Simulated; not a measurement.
# O7Bi2P2, PBE: a self-consistent calculation at fixed positions

Program: an electronic-structure code (development build), plane waves with its own PAW datasets. The cell is a known structure type with other elements put in, at an estimated volume. It was generated, and needn't be a real material.

## Input

Lengths are in Å, energies in eV and positions fractional. Keys for the starting density, mixing and convergence are left out.

```yaml
crystal:
  lattice:
    - [3.545507, 4.523389, 0.0]
    - [3.545507, -4.523389, 0.0]
    - [1.198786, 0.0, -4.779616]
  atoms:
    - { symbol: O, position: [0.0, 0.0, 0.0] }
    - { symbol: O, position: [0.388, 0.078, 0.29] }
    - { symbol: O, position: [0.922, 0.612, 0.71] }
    - { symbol: O, position: [0.612, 0.922, 0.71] }
    - { symbol: O, position: [0.078, 0.388, 0.29] }
    - { symbol: Bi, position: [0.306, 0.694, 0.5] }
    - { symbol: Bi, position: [0.694, 0.306, 0.5] }
    - { symbol: P, position: [0.217, 0.217, 0.105] }
    - { symbol: P, position: [0.783, 0.783, 0.895] }
    - { symbol: O, position: [0.405, 0.405, 0.778] }
    - { symbol: O, position: [0.595, 0.595, 0.222] }
kpoints:
  mp_grid: { grid: [4, 4, 4], shift: [0.5, 0.5, 0.0] }
magnetization:
  spin_polarized: false
scf:
  occupations: { method: fermi_dirac }
  lower_state_search: "off"
hamiltonian:
  pseudopotentials: { kind: paw }
  xc: pbe
basis:
  ecutwfc: 420
```

## Result

- Free energy: -30271.6924 eV per cell, -2751.9720 eV per atom (its zero depends on the PAW datasets)
- Energy extrapolated to zero smearing: -30271.6652 eV per cell
- Valence electrons: 82
- k-points at the start of the run: 22
- Spin: not polarised

Electrons near each atom are the smooth valence density's integral over a sphere (radii in Å: O 0.95, Bi 1.40, P 1.39). The spheres may overlap, only waves up to 11 Å⁻¹ are summed, and the values aren't ionic charges.

| Atom | Electrons |
|---|---|
| O 1 | 5.78 |
| O 2 | 5.78 |
| O 3 | 5.78 |
| O 4 | 5.78 |
| O 5 | 5.78 |
| Bi 6 | 12.84 |
| Bi 7 | 12.84 |
| P 8 | 6.54 |
| P 9 | 6.54 |
| O 10 | 5.73 |
| O 11 | 5.73 |

Long-wave Fourier components of the smooth valence density, as its integral over the cell times exp(-iG·r), in electrons:

| h k l | d, Å | Re | Im |
|---|---|---|---|
| 0 1 0 | 5.475 | -9.06 | 0.00 |
| 1 0 0 | 5.475 | -9.06 | 0.00 |
| 0 0 1 | 4.780 | -15.5 | 0.00 |
| 1 -1 0 | 4.523 | -2.48 | 0.00 |
| 0 1 1 | 4.005 | 2.63 | 0.00 |
| 1 0 1 | 4.005 | 2.63 | 0.00 |
| 1 1 0 | 3.439 | 3.63 | 0.00 |
| 0 1 -1 | 3.298 | 16.8 | 0.00 |
| 1 0 -1 | 3.298 | 16.8 | 0.00 |
| 1 -1 1 | 3.285 | 24.1 | 0.00 |
| 1 -1 -1 | 3.285 | 24.1 | 0.00 |
| 1 1 1 | 3.183 | -22.6 | 0.00 |
| 1 -2 0 | 2.762 | 8.47 | 0.00 |
| 2 -1 0 | 2.762 | 8.47 | 0.00 |

This state isn't known to be the ground state.
